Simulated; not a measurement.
# Al2ErRb, r2SCAN: a self-consistent calculation at fixed positions

Program: an electronic-structure code (development build), plane waves with its own PAW datasets. The cell is a known structure type with other elements put in, at an estimated volume. It was generated, and needn't be a real material.

## Input

Lengths are in Å, energies in eV and positions fractional. Keys for the starting density, mixing and convergence are left out.

```yaml
crystal:
  lattice:
    - [3.600413, 0.0, 0.0]
    - [-1.800206, 3.118052, 0.0]
    - [-1.800206, 1.039351, 6.748604]
  atoms:
    - { symbol: Al, position: [0.223, 0.777, 0.669] }
    - { symbol: Al, position: [0.777, 0.223, 0.331] }
    - { symbol: Er, position: [0.5, 0.5, 0.5] }
    - { symbol: Rb, position: [0.0, 0.0, 0.0] }
kpoints:
  mp_grid: { grid: [6, 6, 3], shift: [0.0, 0.0, 0.5] }
magnetization:
  spin_polarized: false
scf:
  occupations: { method: fermi_dirac }
  lower_state_search: standard
hamiltonian:
  pseudopotentials: { kind: paw }
  xc: r2scan
basis:
  ecutwfc: 500
```

## Result

- Free energy: -16447.3977 eV per cell, -4111.8494 eV per atom (its zero depends on the PAW datasets)
- Energy extrapolated to zero smearing: -16447.2126 eV per cell
- Valence electrons: 37
- k-points at the start of the run: 34
- Spin: not polarised

Electrons near each atom are the smooth valence density's integral over a sphere (radii in Å: Al 1.40, Er 1.40, Rb 1.40). The spheres may overlap, only waves up to 11 Å⁻¹ are summed, and the values aren't ionic charges.

| Atom | Electrons |
|---|---|
| Al 1 | 2.66 |
| Al 2 | 2.66 |
| Er 3 | 21.04 |
| Rb 4 | 7.65 |

Long-wave Fourier components of the smooth valence density, as its integral over the cell times exp(-iG·r), in electrons:

| h k l | d, Å | Re | Im |
|---|---|---|---|
| 0 0 1 | 6.749 | -14.8 | 0.00 |
| 0 0 2 | 3.374 | 19.6 | 0.00 |
| 0 1 0 | 3.082 | -10.2 | 0.00 |
| 1 0 0 | 3.082 | -10.2 | 0.00 |
| 1 -1 -1 | 3.082 | -10.2 | 0.00 |
| 1 0 -1 | 2.980 | 17.7 | 0.00 |
| 0 1 1 | 2.980 | 17.7 | 0.00 |
| 1 -1 0 | 2.980 | 17.7 | 0.00 |
| 0 1 -1 | 2.655 | 17.0 | 0.00 |
| 1 0 1 | 2.655 | 17.0 | 0.00 |
| 1 -1 -2 | 2.655 | 17.0 | 0.00 |
| 1 0 -2 | 2.470 | -9.22 | 0.00 |
| 1 -1 1 | 2.470 | -9.22 | 0.00 |
| 0 1 2 | 2.470 | -9.22 | 0.00 |

This state isn't known to be the ground state.
